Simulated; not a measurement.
# S2CrTl, PBE: a self-consistent calculation at fixed positions

Program: an electronic-structure code (development build), plane waves with its own PAW datasets. The cell is a known structure type with other elements put in, then strained and with its atoms displaced. It was generated, and needn't be a real material.

## Input

Lengths are in Å, energies in eV and positions fractional. Keys for the starting density, mixing and convergence are left out.

```yaml
crystal:
  lattice:
    - [1.899583, 3.170184, 0.061828]
    - [-1.84754, 3.140137, -0.016625]
    - [-1.723574, 1.083702, 6.73876]
  atoms:
    - { symbol: S, position: [0.227204, 0.504265, 0.761634] }
    - { symbol: Cr, position: [0.886548, 0.27405, 0.583167] }
    - { symbol: S, position: [0.101153, 0.738526, 0.388199] }
    - { symbol: Tl, position: [0.988786, 0.022874, 0.00284] }
kpoints:
  mp_grid: { grid: [6, 6, 3], shift: [0.5, 0.5, 0.0] }
magnetization:
  spin_polarized: false
scf:
  occupations: { method: gaussian, width: 0.0631 }
hamiltonian:
  pseudopotentials: { kind: paw }
  xc: pbe
basis:
  ecutwfc: 420
```

## Result

- Free energy: -16625.1858 eV per cell, -4156.2964 eV per atom (its zero depends on the PAW datasets)
- Energy extrapolated to zero smearing: -16625.1816 eV per cell
- Valence electrons: 39
- k-points at the start of the run: 54
- Spin: not polarised

Electrons near each atom are the smooth valence density's integral over a sphere (radii in Å: S 1.32, Cr 1.40, Tl 1.40). The spheres may overlap, only waves up to 11 Å⁻¹ are summed, and the values aren't ionic charges.

| Atom | Electrons |
|---|---|
| S 1 | 5.53 |
| Cr 2 | 13.41 |
| S 3 | 5.35 |
| Tl 4 | 11.40 |

Long-wave Fourier components of the smooth valence density, as its integral over the cell times exp(-iG·r), in electrons:

| h k l | d, Å | Re | Im |
|---|---|---|---|
| 0 0 1 | 6.766 | -3.36 | 7.91 |
| 0 0 2 | 3.383 | 10.2 | -5.39 |
| 1 0 0 | 3.224 | 17.7 | 2.31 |
| 0 1 1 | 3.145 | 14.9 | 1.56 |
| 1 1 0 | 3.111 | 13.4 | -3.57 |
| 0 1 0 | 3.075 | 2.68 | -7.69 |
| 1 0 -1 | 3.051 | 0.63 | -6.33 |
| 1 1 1 | 3.024 | 4.35 | 6.10 |
| 1 0 1 | 2.787 | -2.37 | -1.30 |
| 0 1 2 | 2.671 | -2.07 | -4.42 |
| 1 1 -1 | 2.663 | -1.50 | 3.53 |
| 0 1 -1 | 2.548 | 1.38 | 7.35 |
| 1 1 2 | 2.507 | 0.25 | -8.41 |
| 1 0 -2 | 2.482 | 2.66 | 8.69 |

This state isn't known to be the ground state.
